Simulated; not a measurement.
# O2S2La2Ru2, PBE with spin-orbit coupling: a self-consistent calculation at fixed positions

Program: an electronic-structure code (development build), plane waves with its own PAW datasets. The cell is a known structure type with other elements put in, then strained and with its atoms displaced. It was generated, and needn't be a real material.

## Input

Lengths are in Å, energies in eV and positions fractional. Keys for the starting density, mixing and convergence are left out.

```yaml
crystal:
  lattice:
    - [4.083893, 0.009963, 0.023097]
    - [0.009963, 4.056049, -0.004091]
    - [0.049229, -0.008719, 8.670479]
  atoms:
    - { symbol: O, position: [0.3391, 0.720242, 0.996651] }
    - { symbol: O, position: [0.774722, 0.256468, 0.979431] }
    - { symbol: S, position: [0.236496, 0.285414, 0.685373] }
    - { symbol: S, position: [0.727916, 0.775974, 0.326032] }
    - { symbol: La, position: [0.249342, 0.254269, 0.118476] }
    - { symbol: La, position: [0.780616, 0.764059, 0.874526] }
    - { symbol: Ru, position: [0.171575, 0.74762, 0.512627], spin: 2, spin_axis: [0.00568, -0.00101, 0.99998] }
    - { symbol: Ru, position: [0.701339, 0.26796, 0.498689], spin: 2, spin_axis: [0.00568, -0.00101, 0.99998] }
kpoints:
  mp_grid: { grid: [5, 5, 2], shift: [0.0, 0.5, 0.0] }
magnetization:
  noncollinear: true
  spin_orbit: true
scf:
  occupations: { method: fermi_dirac }
hamiltonian:
  pseudopotentials: { kind: paw_fr }
  xc: pbe
basis:
  ecutwfc: 420
```

## Result

- Free energy: -27218.1406 eV per cell, -3402.2676 eV per atom (its zero depends on the PAW datasets)
- Energy extrapolated to zero smearing: -27218.0488 eV per cell
- Valence electrons: 78
- k-points at the start of the run: 50
- Spin: spinor wavefunctions, with every site's spin moment under 0.01 μB

Electrons near each atom are the smooth valence density's integral over a sphere (radii in Å: O 0.95, S 1.32, La 1.40, Ru 1.40). The spheres may overlap, only waves up to 11 Å⁻¹ are summed, and the values aren't ionic charges.

| Atom | Electrons |
|---|---|
| O 1 | 5.81 |
| O 2 | 5.80 |
| S 3 | 5.37 |
| S 4 | 5.36 |
| La 5 | 8.36 |
| La 6 | 8.55 |
| Ru 7 | 15.01 |
| Ru 8 | 14.98 |

Long-wave Fourier components of the smooth valence density, as its integral over the cell times exp(-iG·r), in electrons:

| h k l | d, Å | Re | Im |
|---|---|---|---|
| 0 0 1 | 8.670 | -9.26 | 2.44 |
| 0 0 2 | 4.335 | 30.5 | 0.28 |
| 1 0 0 | 4.084 | 1.12 | 1.53 |
| 0 1 0 | 4.056 | -2.58 | 0.06 |
| 1 0 1 | 3.711 | -4.01 | 1.39 |
| 1 0 -1 | 3.678 | -2.01 | -2.57 |
| 0 1 -1 | 3.677 | 2.45 | 0.34 |
| 0 1 1 | 3.671 | -1.27 | -1.29 |
| 1 0 2 | 2.989 | -14.4 | 0.84 |
| 0 1 -2 | 2.965 | 6.92 | -1.19 |
| 0 1 2 | 2.959 | -11.1 | 0.98 |
| 1 0 -2 | 2.956 | 14.0 | 1.61 |
| 0 0 3 | 2.890 | -10.1 | 3.09 |
| 1 1 0 | 2.885 | 13.5 | 5.42 |

This state isn't known to be the ground state.
